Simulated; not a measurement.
# SrTiO3, r2SCAN: a self-consistent calculation at fixed positions

Program: an electronic-structure code (development build), plane waves with its own PAW datasets. The cell is strained, with displaced atoms. It was generated, and needn't be a real material.

## Input

Lengths are in Å, energies in eV and positions fractional. Keys for the starting density, mixing and convergence are left out.

```yaml
crystal:
  lattice:
    - [3.923814, -0.075343, -0.009788]
    - [-0.075343, 3.927043, -0.044415]
    - [-0.009788, -0.044415, 3.996286]
  atoms:
    - { symbol: Sr, position: [0.517204, 0.519319, 0.529322] }
    - { symbol: Ti, position: [0.016143, 0.045242, 0.956423] }
    - { symbol: O, position: [0.555804, 0.067439, 0.931735] }
    - { symbol: O, position: [0.042812, 0.48768, 0.002544] }
    - { symbol: O, position: [0.981749, 0.005494, 0.485421] }
kpoints:
  mp_grid: { grid: [5, 5, 5], shift: [0.0, 0.5, 0.0] }
magnetization:
  spin_polarized: true
scf:
  occupations: { method: fermi_dirac }
hamiltonian:
  pseudopotentials: { kind: paw }
  xc: r2scan
basis:
  ecutwfc: 500
```

## Result

- Free energy: -7773.8971 eV per cell, -1554.7794 eV per atom (its zero depends on the PAW datasets)
- Energy extrapolated to zero smearing: -7773.8971 eV per cell
- Valence electrons: 40
- k-points at the start of the run: 63
- Spin: collinear, with every site's spin moment under 0.01 μB

Electrons near each atom are the smooth valence density's integral over a sphere (radii in Å: Sr 1.40, Ti 1.40, O 0.95). The spheres may overlap, only waves up to 11 Å⁻¹ are summed, and the values aren't ionic charges.

| Atom | Electrons |
|---|---|
| Sr 1 | 8.07 |
| Ti 2 | 12.34 |
| O 3 | 5.81 |
| O 4 | 5.81 |
| O 5 | 5.76 |

Long-wave Fourier components of the smooth valence density, as its integral over the cell times exp(-iG·r), in electrons:

| h k l | d, Å | Re | Im |
|---|---|---|---|
| 0 0 1 | 3.995 | 6.97 | 5.10 |
| 0 1 0 | 3.924 | 6.93 | -4.41 |
| 1 0 0 | 3.922 | 7.72 | 0.81 |
| 0 1 -1 | 2.832 | 4.26 | -6.57 |
| 1 -1 0 | 2.829 | 6.86 | 3.18 |
| 1 0 -1 | 2.807 | 7.32 | -0.28 |
| 1 0 1 | 2.791 | 6.27 | -2.50 |
| 0 1 1 | 2.769 | 6.40 | -1.85 |
| 1 1 0 | 2.722 | 7.12 | 0.72 |
| 1 -1 1 | 2.322 | -8.30 | 1.77 |
| 1 -1 -1 | 2.296 | -7.94 | 1.15 |
| 1 1 -1 | 2.270 | -7.09 | 0.75 |
| 1 1 1 | 2.229 | -7.51 | 1.90 |
| 0 0 2 | 1.998 | 14.3 | 4.44 |

This state isn't known to be the ground state.
